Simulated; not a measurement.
# Mg4Pt2Si2Ga2N2, r2SCAN: a self-consistent calculation at fixed positions

Program: an electronic-structure code (development build), plane waves with its own PAW datasets. The cell is a stack of two films. It was generated, and needn't be a real material.

## Input

Lengths are in Å, energies in eV and positions fractional. Keys for the starting density, mixing and convergence are left out.

```yaml
crystal:
  lattice:
    - [3.585424, 0.006823, 0.01485]
    - [1.79862, 3.140376, 0.040438]
    - [0.063192, 0.162216, 15.600419]
  atoms:
    - { symbol: Mg, position: [0.197438, 0.692305, 0.523461] }
    - { symbol: Mg, position: [0.565495, 0.951985, 0.174973] }
    - { symbol: Mg, position: [0.2401, 0.656735, 0.062923] }
    - { symbol: Mg, position: [0.616423, 0.955197, 0.417109] }
    - { symbol: Pt, position: [0.217241, 0.681666, 0.29034] }
    - { symbol: Pt, position: [0.576442, 0.961088, 0.650652] }
    - { symbol: Si, position: [0.874655, 0.304699, 0.295091] }
    - { symbol: Si, position: [0.951731, 0.223423, 0.649193] }
    - { symbol: Ga, position: [0.577085, 0.209786, 0.926412] }
    - { symbol: Ga, position: [0.908561, 0.515255, 0.815371] }
    - { symbol: "N", position: [0.523875, 0.229159, 0.78603] }
    - { symbol: "N", position: [0.910883, 0.570905, 0.90738] }
kpoints:
  mp_grid: { grid: [6, 6, 2], shift: [0.0, 0.5, 0.5] }
magnetization:
  spin_polarized: false
scf:
  occupations: { method: cold, width: 0.0106 }
  lower_state_search: "off"
hamiltonian:
  pseudopotentials: { kind: paw }
  xc: r2scan
basis:
  ecutwfc: 500
```

## Result

- Free energy: -42397.6211 eV per cell, -3533.1351 eV per atom (its zero depends on the PAW datasets)
- Energy extrapolated to zero smearing: -42397.6211 eV per cell
- Valence electrons: 120
- k-points at the start of the run: 36
- Spin: not polarised

Electrons near each atom are the smooth valence density's integral over a sphere (radii in Å: Mg 1.40, Pt 1.40, Si 1.40, Ga 1.40, N 1.02). The spheres may overlap, only waves up to 11 Å⁻¹ are summed, and the values aren't ionic charges.

| Atom | Electrons |
|---|---|
| Mg 1 | 9.13 |
| Mg 2 | 9.21 |
| Mg 3 | 8.96 |
| Mg 4 | 9.14 |
| Pt 5 | 18.02 |
| Pt 6 | 17.93 |
| Si 7 | 5.54 |
| Si 8 | 5.56 |
| Ga 9 | 12.35 |
| Ga 10 | 13.98 |
| N 11 | 4.84 |
| N 12 | 5.44 |

Long-wave Fourier components of the smooth valence density, as its integral over the cell times exp(-iG·r), in electrons:

| h k l | d, Å | Re | Im |
|---|---|---|---|
| 0 0 1 | 15.598 | -1.02 | 5.59 |
| 0 0 2 | 7.799 | -12.3 | 7.09 |
| 0 0 3 | 5.199 | 4.04 | 14.7 |
| 0 0 4 | 3.899 | -7.98 | -2.52 |
| 0 1 0 | 3.136 | 3.63 | 17.5 |
| 0 0 5 | 3.119 | -7.24 | -11.6 |
| 1 1 0 | 3.118 | -12.8 | 27.9 |
| 1 0 0 | 3.108 | -15.8 | 0.94 |
| 0 1 1 | 3.087 | 3.97 | -15.6 |
| 1 1 1 | 3.067 | 5.40 | -16.1 |
| 0 1 -1 | 3.062 | -30.7 | -8.82 |
| 1 0 -1 | 3.050 | 20.4 | 3.88 |
| 1 1 -1 | 3.047 | -2.54 | 19.3 |
| 1 0 1 | 3.046 | -17.3 | 4.43 |

This state isn't known to be the ground state.
